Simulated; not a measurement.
# Dy2Cl4, PBEsol +U: a self-consistent calculation at fixed positions

Program: an electronic-structure code (development build), plane waves with its own PAW datasets. The cell is a known structure type with other elements put in, at an estimated volume. It was generated, and needn't be a real material.

## Input

Lengths are in Å, energies in eV and positions fractional. Keys for the starting density, mixing and convergence are left out.

```yaml
crystal:
  lattice:
    - [3.35150315, 3.35150315, 0.0]
    - [-3.35150315, 3.35150315, 0.0]
    - [0.0, 0.0, 6.70300629]
  atoms:
    - { symbol: Dy, position: [0.0, 0.0, 0.0], spin: 4.0 }
    - { symbol: Dy, position: [0.5, 0.5, 0.5], spin: -4.0 }
    - { symbol: Cl, position: [0.5, 0.0, 0.25] }
    - { symbol: Cl, position: [0.0, 0.5, 0.75] }
    - { symbol: Cl, position: [0.5, 0.0, 0.75] }
    - { symbol: Cl, position: [0.0, 0.5, 0.25] }
kpoints:
  mp_grid: { grid: [4, 4, 3], shift: [0.5, 0.5, 0.0] }
magnetization:
  spin_polarized: true
scf:
  occupations: { method: gaussian, width: 0.0389 }
hamiltonian:
  pseudopotentials: { kind: paw }
  xc: pbesol
  hubbard:
    projectors: all-electron-ortho-atomic
    sites: [{ species: Dy, l: f, u_eff: 2.44 }]
basis:
  ecutwfc: 420
```

## Result

- Free energy: -25248.3552 eV per cell, -4208.0592 eV per atom (its zero depends on the PAW datasets)
- Energy extrapolated to zero smearing: -25248.3552 eV per cell
- Valence electrons: 68
- k-points at the start of the run: 24 (the crystal's symmetry wasn't imposed)
- Spin: collinear
- Total spin moment of the cell: about 0.0 μB

Electrons near each atom are the smooth valence density's integral over a sphere (radii in Å: Dy 1.40, Cl 1.28). The spheres may overlap, only waves up to 11 Å⁻¹ are summed, and the values aren't ionic charges. The spin moments are the program's own, from other spheres that don't overlap.

| Atom | Electrons | Spin moment, μB |
|---|---|---|
| Dy 1 | 17.89 | 4.01 |
| Dy 2 | 17.89 | -4.01 |
| Cl 3 | 6.26 | 0.00 |
| Cl 4 | 6.26 | 0.00 |
| Cl 5 | 6.26 | 0.00 |
| Cl 6 | 6.26 | 0.00 |

Long-wave Fourier components of the smooth valence density, as the integral over the cell of the density times exp(-iG·r), in electrons:

| h k l | d, Å | Re | Im |
|---|---|---|---|
| 0 1 1 | 3.870 | 29.6 | 0.00 |
| 0 1 -1 | 3.870 | 29.6 | 0.00 |
| 1 0 1 | 3.870 | 29.6 | 0.00 |
| 1 0 -1 | 3.870 | 29.6 | 0.00 |
| 1 1 0 | 3.352 | 11.1 | 0.00 |
| 1 -1 0 | 3.352 | 11.1 | 0.00 |
| 0 0 2 | 3.352 | 11.1 | 0.00 |
| 0 2 0 | 2.370 | 30.4 | 0.00 |
| 2 0 0 | 2.370 | 30.4 | 0.00 |
| 1 1 2 | 2.370 | 30.4 | 0.00 |
| 1 1 -2 | 2.370 | 30.4 | 0.00 |
| 1 -1 2 | 2.370 | 30.4 | 0.00 |
| 1 -1 -2 | 2.370 | 30.4 | 0.00 |
| 1 2 1 | 2.021 | 17.8 | 0.00 |

This state isn't known to be the ground state. An open f shell has many self-consistent states, and a run often ends in a higher one.
